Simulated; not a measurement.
# O6Mn2Fe2, PBE +U: a self-consistent calculation at fixed positions

Program: an electronic-structure code (development build), plane waves with its own PAW datasets. The cell is a known structure type with other elements put in, at an estimated volume. It was generated, and needn't be a real material. It carries a charge of -1 e.

## Input

Lengths are in Å, energies in eV and positions fractional. Keys for the starting density, mixing and convergence are left out.

```yaml
crystal:
  lattice:
    - [2.31593404, -1.64098538, -4.16794753]
    - [0.0, 2.8383711, -4.16794753]
    - [3.1739076, 1.64098538, 4.16794753]
  atoms:
    - { symbol: O, position: [0.555, 0.96, 0.75] }
    - { symbol: O, position: [0.235, 0.555, 0.75] }
    - { symbol: O, position: [0.96, 0.235, 0.75] }
    - { symbol: O, position: [0.445, 0.04, 0.25] }
    - { symbol: O, position: [0.765, 0.445, 0.25] }
    - { symbol: O, position: [0.04, 0.765, 0.25] }
    - { symbol: Mn, position: [0.142, 0.142, 0.426], spin: 4.5 }
    - { symbol: Mn, position: [0.858, 0.858, 0.574], spin: -4.5 }
    - { symbol: Fe, position: [0.358, 0.358, 0.074], spin: 4.0 }
    - { symbol: Fe, position: [0.642, 0.642, 0.926], spin: -4.0 }
kpoints:
  mp_grid: { grid: [4, 4, 4], shift: [0.0, 0.0, 0.0] }
magnetization:
  spin_polarized: true
scf:
  occupations: { method: methfessel_paxton, width: 0.1904 }
hamiltonian:
  pseudopotentials: { kind: paw }
  xc: pbe
  hubbard:
    projectors: all-electron-ortho-atomic
    sites:
      - { species: Fe, l: d, u_eff: 3.71 }
      - { species: Mn, l: d, u_eff: 2.93 }
total_charge: -1
basis:
  ecutwfc: 420
```

## Result

- Free energy: -20144.6499 eV per cell, -2014.4650 eV per atom (its zero depends on the PAW datasets)
- Energy extrapolated to zero smearing: -20144.6489 eV per cell
- Valence electrons: 99
- k-points at the start of the run: 36 (the crystal's symmetry wasn't imposed)
- Spin: collinear
- Total spin moment of the cell: about -1.0 μB

Electrons near each atom are the smooth valence density's integral over a sphere (radii in Å: O 0.95, Mn 1.40, Fe 1.40). The spheres may overlap, only waves up to 11 Å⁻¹ are summed, and the values aren't ionic charges. The spin moments are the program's own, from other spheres that don't overlap.

| Atom | Electrons | Spin moment, μB |
|---|---|---|
| O 1 | 5.77 | -0.17 |
| O 2 | 5.77 | -0.17 |
| O 3 | 5.77 | -0.17 |
| O 4 | 5.77 | -0.17 |
| O 5 | 5.77 | -0.17 |
| O 6 | 5.77 | -0.17 |
| Mn 7 | 15.16 | 3.43 |
| Mn 8 | 15.16 | 3.43 |
| Fe 9 | 15.73 | -3.68 |
| Fe 10 | 15.73 | -3.68 |

Long-wave Fourier components of the smooth valence density, as the integral over the cell of the density times exp(-iG·r), in electrons:

| h k l | d, Å | Re | Im |
|---|---|---|---|
| 0 0 1 | 4.654 | 1.75 | 0.00 |
| 1 0 0 | 4.168 | 0.08 | 0.00 |
| 0 1 0 | 4.168 | 0.08 | 0.00 |
| 1 1 -1 | 4.168 | 0.08 | 0.00 |
| 1 0 -1 | 3.702 | -14.2 | 0.00 |
| 0 1 -1 | 3.702 | -14.2 | 0.00 |
| 1 1 0 | 3.702 | -14.2 | 0.00 |
| 1 0 1 | 2.727 | -33.6 | 0.00 |
| 0 1 1 | 2.727 | -33.6 | 0.00 |
| 1 1 -2 | 2.727 | -33.6 | 0.00 |
| 1 -1 0 | 2.521 | 27.4 | 0.00 |
| 2 1 -1 | 2.521 | 27.4 | 0.00 |
| 1 2 -1 | 2.521 | 27.4 | 0.00 |
| 1 1 1 | 2.353 | -0.46 | 0.00 |

This state isn't known to be the ground state.
